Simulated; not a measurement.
# P3Ag3Ca3, revPBE: a self-consistent calculation at fixed positions

Program: an electronic-structure code (development build), plane waves with its own PAW datasets. The cell is strained, with displaced atoms. It was generated, and needn't be a real material.

## Input

Lengths are in Å, energies in eV and positions fractional. Keys for the starting density, mixing and convergence are left out.

```yaml
crystal:
  lattice:
    - [7.204545, -0.010988, -0.098614]
    - [-3.611789, 6.140102, 0.007673]
    - [-0.058427, -0.028483, 4.254045]
  atoms:
    - { symbol: P, position: [0.341648, 0.679224, 0.984537] }
    - { symbol: P, position: [0.658879, 0.336005, 0.992397] }
    - { symbol: Ag, position: [0.236695, 0.99635, 0.006091] }
    - { symbol: Ag, position: [0.746699, 0.735976, 0.018825] }
    - { symbol: Ag, position: [0.000761, 0.249315, 0.005428] }
    - { symbol: Ca, position: [0.580695, 0.988519, 0.512564] }
    - { symbol: Ca, position: [0.41033, 0.412442, 0.494917] }
    - { symbol: Ca, position: [0.998979, 0.584557, 0.51988] }
    - { symbol: P, position: [0.00147, 0.995951, 0.51664] }
kpoints:
  mp_grid: { grid: [3, 3, 4], shift: [0.5, 0.5, 0.0] }
magnetization:
  spin_polarized: false
scf:
  occupations: { method: fermi_dirac }
  lower_state_search: "off"
hamiltonian:
  pseudopotentials: { kind: paw }
  xc: revpbe
basis:
  ecutwfc: 420
```

## Result

- Free energy: -30529.2746 eV per cell, -3392.1416 eV per atom (its zero depends on the PAW datasets)
- Energy extrapolated to zero smearing: -30529.2707 eV per cell
- Valence electrons: 102
- k-points at the start of the run: 19
- Spin: not polarised

Electrons near each atom are the smooth valence density's integral over a sphere (radii in Å: P 1.39, Ag 1.40, Ca 1.40). The spheres may overlap, only waves up to 11 Å⁻¹ are summed, and the values aren't ionic charges.

| Atom | Electrons |
|---|---|
| P 1 | 4.47 |
| P 2 | 4.46 |
| Ag 3 | 18.07 |
| Ag 4 | 18.08 |
| Ag 5 | 18.02 |
| Ca 6 | 8.46 |
| Ca 7 | 8.46 |
| Ca 8 | 8.46 |
| P 9 | 4.44 |

Long-wave Fourier components of the smooth valence density, as the integral over the cell of the density times exp(-iG·r), in electrons:

| h k l | d, Å | Re | Im |
|---|---|---|---|
| 1 -1 0 | 6.220 | 12.5 | -1.04 |
| 1 0 0 | 6.202 | 11.8 | -0.41 |
| 0 1 0 | 6.134 | 9.82 | 1.07 |
| 0 0 1 | 4.253 | 27.7 | -0.90 |
| 2 -1 0 | 3.601 | -13.4 | 13.8 |
| 1 -2 0 | 3.561 | -15.7 | -14.7 |
| 1 0 -1 | 3.558 | 13.5 | 0.09 |
| 1 1 0 | 3.551 | -13.5 | -18.2 |
| 1 -1 -1 | 3.538 | 14.5 | 1.68 |
| 0 1 -1 | 3.517 | 12.0 | 0.20 |
| 1 -1 1 | 3.483 | 14.2 | -4.14 |
| 0 1 1 | 3.473 | 13.0 | -0.43 |
| 1 0 1 | 3.458 | 15.1 | 0.28 |
| 2 -2 0 | 3.110 | -2.39 | -3.49 |

This state isn't known to be the ground state.
